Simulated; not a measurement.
# CeGeS4Li2, PBE: a self-consistent calculation at fixed positions

Program: an electronic-structure code (development build), plane waves with its own PAW datasets. The cell is a known structure type with other elements put in, at an estimated volume. It was generated, and needn't be a real material.

## Input

Lengths are in Å, energies in eV and positions fractional. Keys for the starting density, mixing and convergence are left out.

```yaml
crystal:
  lattice:
    - [-3.28169536, 3.28169536, 3.85898875]
    - [3.28169536, -3.28169536, 3.85898875]
    - [3.28169536, 3.28169536, -3.85898875]
  atoms:
    - { symbol: Ce, position: [0.0, 0.0, 0.0], spin: 1.0 }
    - { symbol: Ge, position: [0.5, 0.5, 0.0] }
    - { symbol: S, position: [0.46722, 0.46722, 0.60724] }
    - { symbol: S, position: [0.53278, 0.14002, 0.0] }
    - { symbol: S, position: [0.85998, 0.85998, 0.39276] }
    - { symbol: S, position: [0.14002, 0.53278, 0.0] }
    - { symbol: Li, position: [0.75, 0.25, 0.5] }
    - { symbol: Li, position: [0.25, 0.75, 0.5] }
kpoints:
  mp_grid: { grid: [4, 4, 4], shift: [0.5, 0.5, 0.5] }
magnetization:
  spin_polarized: true
  magnetic_field: -8.95
scf:
  occupations: { method: fermi_dirac }
hamiltonian:
  pseudopotentials: { kind: paw }
  xc: pbe
basis:
  ecutwfc: 420
```

## Result

- Free energy: -14897.2643 eV per cell, -1862.1580 eV per atom (its zero depends on the PAW datasets)
- Energy extrapolated to zero smearing: -14897.1297 eV per cell
- Valence electrons: 56
- k-points at the start of the run: 32 (the crystal's symmetry wasn't imposed)
- Spin: collinear
- Total spin moment of the cell: about -1.6 μB

Electrons near each atom are the smooth valence density's integral over a sphere (radii in Å: Ce 1.40, Ge 1.40, S 1.32, Li 1.40). The spheres may overlap, only waves up to 11 Å⁻¹ are summed, and the values aren't ionic charges. The spin moments are the program's own, from other spheres that don't overlap.

| Atom | Electrons | Spin moment, μB |
|---|---|---|
| Ce 1 | 9.25 | -1.29 |
| Ge 2 | 13.45 | -0.03 |
| S 3 | 5.41 | 0.00 |
| S 4 | 5.41 | 0.00 |
| S 5 | 5.41 | 0.00 |
| S 6 | 5.41 | 0.00 |
| Li 7 | 2.82 | 0.00 |
| Li 8 | 2.82 | 0.00 |

Long-wave Fourier components of the smooth valence density, as its integral over the cell times exp(-iG·r), in electrons:

| h k l | d, Å | Re | Im |
|---|---|---|---|
| 0 1 0 | 5.000 | -6.83 | 0.00 |
| 0 1 -1 | 5.000 | -6.83 | 0.00 |
| 1 0 0 | 5.000 | -6.83 | 0.00 |
| 1 0 -1 | 5.000 | -6.83 | 0.00 |
| 0 0 1 | 4.641 | 16.6 | 0.00 |
| 1 -1 0 | 4.641 | 16.6 | 0.00 |
| 1 1 -1 | 3.859 | 6.04 | 0.01 |
| 1 -1 1 | 3.282 | 9.62 | 0.00 |
| 1 -1 -1 | 3.282 | 9.62 | 0.00 |
| 0 2 -1 | 2.967 | 17.3 | -8.29 |
| 1 1 0 | 2.967 | 17.3 | 8.31 |
| 1 1 -2 | 2.967 | 17.3 | 8.31 |
| 2 0 -1 | 2.967 | 17.3 | -8.29 |
| 0 1 1 | 2.744 | -3.87 | -4.59 |

This state isn't known to be the ground state. An open f shell has many self-consistent states, and a run often ends in a higher one.
